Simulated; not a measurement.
# Ni4Rh8Se16, r2SCAN: a self-consistent calculation at fixed positions

Program: an electronic-structure code (development build), plane waves with its own PAW datasets. The cell is strained, with displaced atoms. It was generated, and needn't be a real material. It carries a charge of +1 e.

## Input

Lengths are in Å, energies in eV and positions fractional. Keys for the starting density, mixing and convergence are left out.

```yaml
crystal:
  lattice:
    - [2.996303, 1.939509, 5.509047]
    - [9.835368, -1.819541, -5.538278]
    - [0.069686, 7.381171, 0.08924]
  atoms:
    - { symbol: Ni, position: [0.989773, 0.999382, 0.007267] }
    - { symbol: Ni, position: [0.544686, 0.498818, 0.996407] }
    - { symbol: Ni, position: [0.001462, 0.995985, 0.493989] }
    - { symbol: Ni, position: [0.528258, 0.494087, 0.485323] }
    - { symbol: Rh, position: [0.87401, 0.368705, 0.856021] }
    - { symbol: Rh, position: [0.385026, 0.838688, 0.871839] }
    - { symbol: Rh, position: [0.892575, 0.354595, 0.365183] }
    - { symbol: Rh, position: [0.385011, 0.875191, 0.382502] }
    - { symbol: Rh, position: [0.643288, 0.155362, 0.660648] }
    - { symbol: Rh, position: [0.092823, 0.628125, 0.636886] }
    - { symbol: Rh, position: [0.630933, 0.152822, 0.151308] }
    - { symbol: Rh, position: [0.12226, 0.643638, 0.125433] }
    - { symbol: Se, position: [0.234327, 0.498578, 0.301485] }
    - { symbol: Se, position: [0.718711, 0.003551, 0.30002] }
    - { symbol: Se, position: [0.221976, 0.48618, 0.797634] }
    - { symbol: Se, position: [0.711107, 0.000318, 0.783728] }
    - { symbol: Se, position: [0.281607, 0.00498, 0.16559] }
    - { symbol: Se, position: [0.739983, 0.524512, 0.196322] }
    - { symbol: Se, position: [0.260344, 0.017134, 0.693608] }
    - { symbol: Se, position: [0.790622, 0.497606, 0.672848] }
    - { symbol: Se, position: [0.99043, 0.24063, 0.559523] }
    - { symbol: Se, position: [0.473288, 0.743431, 0.575804] }
    - { symbol: Se, position: [0.9957, 0.236181, 0.048168] }
    - { symbol: Se, position: [0.500756, 0.743268, 0.057587] }
    - { symbol: Se, position: [0.524009, 0.263618, 0.913779] }
    - { symbol: Se, position: [0.009914, 0.776548, 0.912887] }
    - { symbol: Se, position: [0.494341, 0.256394, 0.439847] }
    - { symbol: Se, position: [0.981342, 0.757649, 0.455006] }
kpoints:
  mp_grid: { grid: [3, 2, 3], shift: [0.0, 0.5, 0.5] }
magnetization:
  spin_polarized: false
scf:
  occupations: { method: fermi_dirac }
  lower_state_search: "off"
hamiltonian:
  pseudopotentials: { kind: paw }
  xc: r2scan
total_charge: 1
basis:
  ecutwfc: 500
```

## Result

- Free energy: -162372.2025 eV per cell, -5799.0072 eV per atom (its zero depends on the PAW datasets)
- Energy extrapolated to zero smearing: -162371.9428 eV per cell
- Valence electrons: 463
- k-points at the start of the run: 9
- Spin: not polarised

Electrons near each atom are the smooth valence density's integral over a sphere (radii in Å: Ni 1.38, Rh 1.40, Se 1.40). The spheres may overlap, only waves up to 11 Å⁻¹ are summed, and the values aren't ionic charges.

| Atom | Electrons |
|---|---|
| Ni 1 | 17.56 |
| Ni 2 | 17.68 |
| Ni 3 | 17.47 |
| Ni 4 | 17.58 |
| Rh 5 | 16.54 |
| Rh 6 | 16.64 |
| Rh 7 | 16.31 |
| Rh 8 | 16.28 |
| Rh 9 | 16.95 |
| Rh 10 | 16.48 |
| Rh 11 | 16.50 |
| Rh 12 | 16.15 |
| Se 13 | 15.02 |
| Se 14 | 15.19 |
| Se 15 | 15.08 |
| Se 16 | 15.20 |
| Se 17 | 15.05 |
| Se 18 | 15.21 |
| Se 19 | 15.00 |
| Se 20 | 15.36 |
| Se 21 | 15.29 |
| Se 22 | 15.23 |
| Se 23 | 15.10 |
| Se 24 | 15.19 |
| Se 25 | 15.64 |
| Se 26 | 15.12 |
| Se 27 | 15.18 |
| Se 28 | 14.98 |

Long-wave Fourier components of the smooth valence density, as the integral over the cell of the density times exp(-iG·r), in electrons:

| h k l | d, Å | Re | Im |
|---|---|---|---|
| 0 1 0 | 11.291 | -1.34 | -4.07 |
| 0 0 1 | 6.944 | -2.79 | 8.86 |
| 0 1 -1 | 6.341 | 1.86 | 5.01 |
| 1 0 0 | 6.241 | 1.32 | 13.5 |
| 0 2 0 | 5.645 | 40.0 | 0.07 |
| 0 1 1 | 5.565 | 3.09 | 1.98 |
| 1 0 1 | 5.559 | -5.22 | 6.55 |
| 1 -1 0 | 5.492 | -58.4 | -6.63 |
| 1 1 0 | 5.432 | 64.2 | -6.83 |
| 1 -1 1 | 5.262 | 4.31 | -8.51 |
| 1 1 1 | 4.752 | 5.82 | -5.55 |
| 0 2 -1 | 4.730 | 2.87 | 7.57 |
| 1 -2 1 | 4.242 | 0.68 | 13.5 |
| 1 -2 0 | 4.214 | -1.39 | 4.56 |

This state isn't known to be the ground state. Spin polarisation was switched off, and a magnetic state may lie much lower.
